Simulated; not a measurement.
# CuCrS2, PBE: a self-consistent calculation at fixed positions

Program: an electronic-structure code (development build), plane waves with its own PAW datasets. The cell is strained, with displaced atoms. It was generated, and needn't be a real material.

## Input

Lengths are in Å, energies in eV and positions fractional. Keys for the starting density, mixing and convergence are left out.

```yaml
crystal:
  lattice:
    - [1.803968, 3.08431, 0.03494]
    - [-1.732106, 3.04282, 0.037417]
    - [-0.02838, -1.967731, 6.234006]
  atoms:
    - { symbol: Cu, position: [0.179582, 0.110209, 0.453397], spin: 1, spin_axis: [1.0, 0.0, 0.0] }
    - { symbol: Cr, position: [0.033484, 0.933567, 0.962996], spin: 3, spin_axis: [1.0, 0.0, 0.0] }
    - { symbol: S, position: [0.228289, 0.318947, 0.772668] }
    - { symbol: S, position: [0.688353, 0.757879, 0.195977] }
kpoints:
  mp_grid: { grid: [6, 6, 3], shift: [0.0, 0.5, 0.5] }
magnetization:
  noncollinear: true
  spin_orbit: false
  spin_spiral: { q: [0.0, 0.0, 0.5] }
scf:
  occupations: { method: fermi_dirac }
hamiltonian:
  pseudopotentials: { kind: paw }
  xc: pbe
basis:
  ecutwfc: 420
```

## Result

- Free energy: -11808.1745 eV per cell, -2952.0436 eV per atom (its zero depends on the PAW datasets)
- Energy extrapolated to zero smearing: -11808.1679 eV per cell
- Valence electrons: 45
- k-points at the start of the run: 54
- Spin: spinor wavefunctions

Electrons near each atom are the smooth valence density's integral over a sphere (radii in Å: Cu 1.40, Cr 1.40, S 1.32). The spheres may overlap, only waves up to 11 Å⁻¹ are summed, and the values aren't ionic charges. The spin moments are the program's own, under a smooth weight round each atom that overlaps its neighbours', so an atom can show some of a neighbour's spin and they needn't add up to the total. Each is in the spiral's frame at its atom.

| Atom | Electrons | Spin moment (x, y, z), μB |
|---|---|---|
| Cu 1 | 18.62 | 0.00, 0.00, 0.00 |
| Cr 2 | 13.56 | 2.53, 0.00, 0.00 |
| S 3 | 5.79 | 0.07, 0.05, 0.00 |
| S 4 | 5.40 | 0.04, -0.03, 0.00 |

Long-wave Fourier components of the smooth valence density, as the integral over the cell of the density times exp(-iG·r), in electrons:

| h k l | d, Å | Re | Im |
|---|---|---|---|
| 0 0 1 | 6.257 | -2.39 | -1.97 |
| 0 0 2 | 3.128 | 16.1 | 11.5 |
| 1 0 0 | 3.057 | 14.8 | -15.4 |
| 1 1 -1 | 3.011 | 17.3 | 12.2 |
| 0 1 0 | 2.999 | 18.7 | -5.26 |
| 1 1 0 | 2.932 | 0.63 | -12.1 |
| 1 0 -1 | 2.929 | 1.19 | 9.39 |
| 0 1 -1 | 2.873 | -3.52 | 15.2 |
| 1 0 1 | 2.595 | 2.78 | 11.5 |
| 0 1 1 | 2.562 | -2.39 | 9.86 |
| 1 1 -2 | 2.537 | 1.71 | -11.7 |
| 1 1 1 | 2.401 | 4.95 | 16.1 |
| 1 0 -2 | 2.375 | 3.17 | -17.7 |
| 0 1 -2 | 2.343 | 10.7 | -12.1 |

This state isn't known to be the ground state.
